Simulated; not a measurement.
# Ga4Ti2Tb, r2SCAN: a self-consistent calculation at fixed positions

Program: an electronic-structure code (development build), plane waves with its own PAW datasets. The cell is a known structure type with other elements put in, at an estimated volume. It was generated, and needn't be a real material.

## Input

Lengths are in Å, energies in eV and positions fractional. Keys for the starting density, mixing and convergence are left out.

```yaml
crystal:
  lattice:
    - [0.0, 0.0, 5.45318753]
    - [3.34269439, -3.34269439, 2.72659426]
    - [3.34269439, 3.34269439, -2.72659426]
  atoms:
    - { symbol: Ga, position: [0.3, 0.0, 0.6] }
    - { symbol: Ga, position: [0.3, 0.4, 0.0] }
    - { symbol: Ga, position: [0.7, 0.0, 0.4] }
    - { symbol: Ga, position: [0.7, 0.6, 0.0] }
    - { symbol: Ti, position: [0.75, 0.5, 0.5] }
    - { symbol: Ti, position: [0.25, 0.5, 0.5] }
    - { symbol: Tb, position: [0.0, 0.0, 0.0] }
kpoints:
  mp_grid: { grid: [4, 4, 4], shift: [0.0, 0.5, 0.5] }
magnetization:
  spin_polarized: false
scf:
  occupations: { method: fermi_dirac, width: 0.0557 }
  lower_state_search: standard
hamiltonian:
  pseudopotentials: { kind: paw }
  xc: r2scan
basis:
  ecutwfc: 500
```

## Result

- Free energy: -30125.1024 eV per cell, -4303.5861 eV per atom (its zero depends on the PAW datasets)
- Energy extrapolated to zero smearing: -30125.0678 eV per cell
- Valence electrons: 95
- k-points at the start of the run: 32 (the crystal's symmetry wasn't imposed)
- Spin: not polarised

Electrons near each atom are the smooth valence density's integral over a sphere (radii in Å: Ga 1.40, Ti 1.40, Tb 1.40). The spheres may overlap, only waves up to 11 Å⁻¹ are summed, and the values aren't ionic charges.

| Atom | Electrons |
|---|---|
| Ga 1 | 12.26 |
| Ga 2 | 12.27 |
| Ga 3 | 12.26 |
| Ga 4 | 12.27 |
| Ti 5 | 10.89 |
| Ti 6 | 10.89 |
| Tb 7 | 16.80 |

Long-wave Fourier components of the smooth valence density, as its integral over the cell times exp(-iG·r), in electrons:

| h k l | d, Å | Re | Im |
|---|---|---|---|
| 0 0 1 | 4.727 | 0.04 | 0.00 |
| 0 1 0 | 4.727 | 0.03 | 0.00 |
| 1 1 -1 | 4.226 | 1.26 | 0.00 |
| 1 0 -1 | 4.226 | 1.26 | 0.00 |
| 1 1 0 | 4.226 | 1.26 | 0.00 |
| 1 0 0 | 4.226 | 1.26 | 0.00 |
| 0 1 1 | 3.343 | -2.92 | 0.00 |
| 0 1 -1 | 3.343 | -2.92 | 0.00 |
| 2 1 -1 | 2.727 | 32.2 | 0.00 |
| 1 1 -2 | 2.622 | 18.6 | 0.00 |
| 1 2 -1 | 2.622 | 18.6 | 0.00 |
| 1 0 -2 | 2.622 | 18.6 | 0.00 |
| 1 2 0 | 2.622 | 18.6 | 0.00 |
| 1 1 1 | 2.622 | 18.6 | 0.00 |

This state isn't known to be the ground state.
